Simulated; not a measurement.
# VN, PBE: a self-consistent calculation at fixed positions

Program: an electronic-structure code (development build), plane waves with its own PAW datasets. The cell is a known structure type with other elements put in, at an estimated volume. It was generated, and needn't be a real material.

## Input

Lengths are in Å, energies in eV and positions fractional. Keys for the starting density, mixing and convergence are left out.

```yaml
crystal:
  lattice:
    - [0.0, 2.17221954, 2.17221954]
    - [2.17221954, 0.0, 2.17221954]
    - [2.17221954, 2.17221954, 0.0]
  atoms:
    - { symbol: V, position: [0.0, 0.0, 0.0], spin: 2.0 }
    - { symbol: "N", position: [0.5, 0.5, 0.5] }
kpoints:
  mp_grid: { grid: [7, 7, 7], shift: [0.0, 0.0, 0.0] }
magnetization:
  spin_polarized: true
scf:
  occupations: { method: fermi_dirac, width: 0.0718 }
hamiltonian:
  pseudopotentials: { kind: paw }
  xc: pbe
basis:
  ecutwfc: 420
```

## Result

- Free energy: -3297.9770 eV per cell, -1648.9885 eV per atom (its zero depends on the PAW datasets)
- Energy extrapolated to zero smearing: -3297.9597 eV per cell
- Valence electrons: 18
- k-points at the start of the run: 20
- Spin: collinear, with every site's spin moment under 0.01 μB

Electrons near each atom are the smooth valence density's integral over a sphere (radii in Å: V 1.40, N 1.02). The spheres may overlap, only waves up to 11 Å⁻¹ are summed, and the values aren't ionic charges.

| Atom | Electrons |
|---|---|
| V 1 | 12.40 |
| N 2 | 4.87 |

Long-wave Fourier components of the smooth valence density, as its integral over the cell times exp(-iG·r), in electrons:

| h k l | d, Å | Re | Im |
|---|---|---|---|
| 0 0 1 | 2.508 | 4.32 | 0.00 |
| 0 1 0 | 2.508 | 4.32 | 0.00 |
| 1 0 0 | 2.508 | 4.32 | 0.00 |
| 1 1 1 | 2.508 | 4.32 | 0.00 |
| 0 1 1 | 2.172 | 8.57 | 0.00 |
| 1 0 1 | 2.172 | 8.57 | 0.00 |
| 1 1 0 | 2.172 | 8.57 | 0.00 |
| 0 1 -1 | 1.536 | 4.98 | 0.00 |
| 1 0 -1 | 1.536 | 4.98 | 0.00 |
| 1 1 2 | 1.536 | 4.98 | 0.00 |
| 1 2 1 | 1.536 | 4.98 | 0.00 |
| 1 -1 0 | 1.536 | 4.98 | 0.00 |
| 2 1 1 | 1.536 | 4.98 | 0.00 |
| 0 1 2 | 1.310 | 2.19 | 0.00 |

This state isn't known to be the ground state.
